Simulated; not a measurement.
# GaY3, a composed functional: a self-consistent calculation at fixed positions

Program: an electronic-structure code (development build), plane waves with its own PAW datasets. The cell is a known structure type with other elements put in, at an estimated volume. It was generated, and needn't be a real material.

## Input

Lengths are in Å, energies in eV and positions fractional. Keys for the starting density, mixing and convergence are left out.

```yaml
crystal:
  lattice:
    - [4.584992, 0.0, 0.0]
    - [0.0, 4.584992, 0.0]
    - [0.0, 0.0, 4.584992]
  atoms:
    - { symbol: Ga, position: [0.0, 0.0, 0.0] }
    - { symbol: "Y", position: [0.0, 0.5, 0.5] }
    - { symbol: "Y", position: [0.5, 0.0, 0.5] }
    - { symbol: "Y", position: [0.5, 0.5, 0.0] }
kpoints:
  mp_grid: { grid: [4, 4, 4], shift: [0.5, 0.5, 0.5] }
magnetization:
  spin_polarized: false
scf:
  occupations: { method: fermi_dirac }
  lower_state_search: "off"
hamiltonian:
  pseudopotentials: { kind: paw }
  xc:
    exchange: { pbe: { weight: 1.0, kappa: 0.494, mu: 0.2053 } }
    correlation: pbesol
basis:
  ecutwfc: 420
```

## Result

- Free energy: -15298.8500 eV per cell, -3824.7125 eV per atom (its zero depends on the PAW datasets)
- Energy extrapolated to zero smearing: -15298.7721 eV per cell
- Valence electrons: 46
- k-points at the start of the run: 4
- Spin: not polarised

Electrons near each atom are the smooth valence density's integral over a sphere (radii in Å: Ga 1.40, Y 1.40). The spheres may overlap, only waves up to 11 Å⁻¹ are summed, and the values aren't ionic charges.

| Atom | Electrons |
|---|---|
| Ga 1 | 12.01 |
| Y 2 | 9.07 |
| Y 3 | 9.07 |
| Y 4 | 9.07 |

Long-wave Fourier components of the smooth valence density, as its integral over the cell times exp(-iG·r), in electrons:

| h k l | d, Å | Re | Im |
|---|---|---|---|
| 0 0 1 | 4.585 | 3.28 | 0.00 |
| 0 1 0 | 4.585 | 3.28 | 0.00 |
| 1 0 0 | 4.585 | 3.28 | 0.00 |
| 0 1 1 | 3.242 | 3.87 | 0.00 |
| 0 1 -1 | 3.242 | 3.87 | 0.00 |
| 1 0 1 | 3.242 | 3.87 | 0.00 |
| 1 0 -1 | 3.242 | 3.87 | 0.00 |
| 1 1 0 | 3.242 | 3.87 | 0.00 |
| 1 -1 0 | 3.242 | 3.87 | 0.00 |
| 1 1 1 | 2.647 | 21.8 | 0.00 |
| 1 1 -1 | 2.647 | 21.8 | 0.00 |
| 1 -1 1 | 2.647 | 21.8 | 0.00 |
| 1 -1 -1 | 2.647 | 21.8 | 0.00 |
| 0 0 2 | 2.292 | 18.6 | 0.00 |

This state isn't known to be the ground state.
